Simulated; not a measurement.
# CdNaO, PBE: a self-consistent calculation at fixed positions

Program: an electronic-structure code (development build), plane waves with its own PAW datasets. The system is an isolated atom, molecule or cluster in a periodic box.

## Input

Lengths are in Å, energies in eV and positions fractional. Keys for the starting density, mixing and convergence are left out.

```yaml
crystal:
  lattice:
    - [8.276675, 0.0, 0.0]
    - [0.0, 10.146188, 0.0]
    - [0.0, 0.0, 9.759179]
  atoms:
    - { symbol: Cd, position: [0.503981142, 0.621868664, 0.576764243] }
    - { symbol: Na, position: [0.463542609, 0.378131336, 0.393126444] }
    - { symbol: O, position: [0.536457391, 0.409538022, 0.606873556] }
kpoints:
  mp_grid: { grid: [1, 1, 1], shift: [0.0, 0.0, 0.0] }
magnetization:
  spin_polarized: false
scf:
  occupations: { method: fermi_dirac }
  lower_state_search: "off"
hamiltonian:
  pseudopotentials: { kind: paw }
  xc: pbe
total_charge: 1
basis:
  ecutwfc: 420
```

## Result

- Free energy: -10300.6660 eV per cell, -3433.5553 eV per atom (its zero depends on the PAW datasets)
- Energy extrapolated to zero smearing: -10300.6109 eV per cell
- Valence electrons: 34
- k-points at the start of the run: 1
- Spin: not polarised

Electrons near each atom are the smooth valence density's integral over a sphere (radii in Å: Cd 1.40, Na 1.40, O 0.95). The spheres may overlap, only waves up to 11 Å⁻¹ are summed, and the values aren't ionic charges.

| Atom | Electrons |
|---|---|
| Cd 1 | 18.45 |
| Na 2 | 8.20 |
| O 3 | 5.33 |

Long-wave Fourier components of the smooth valence density, as its integral over the cell times exp(-iG·r), in electrons:

| h k l | d, Å | Re | Im |
|---|---|---|---|
| 0 1 0 | 10.146 | -24.6 | 3.88 |
| 0 0 1 | 9.759 | -27.7 | 7.50 |
| 1 0 0 | 8.277 | -32.0 | 0.05 |
| 0 1 1 | 7.034 | 13.0 | -9.79 |
| 0 1 -1 | 7.034 | 27.1 | 1.53 |
| 1 1 0 | 6.413 | 22.4 | -4.00 |
| 1 -1 0 | 6.413 | 24.0 | 3.63 |
| 1 0 1 | 6.312 | 24.0 | -7.07 |
| 1 0 -1 | 6.312 | 28.3 | 6.95 |
| 1 1 1 | 5.360 | -9.89 | 10.5 |
| 1 1 -1 | 5.360 | -26.6 | -2.13 |
| 1 -1 1 | 5.360 | -24.7 | 0.39 |
| 1 -1 -1 | 5.360 | -14.4 | -8.15 |
| 0 2 0 | 5.073 | 3.60 | -4.04 |

This state isn't known to be the ground state.
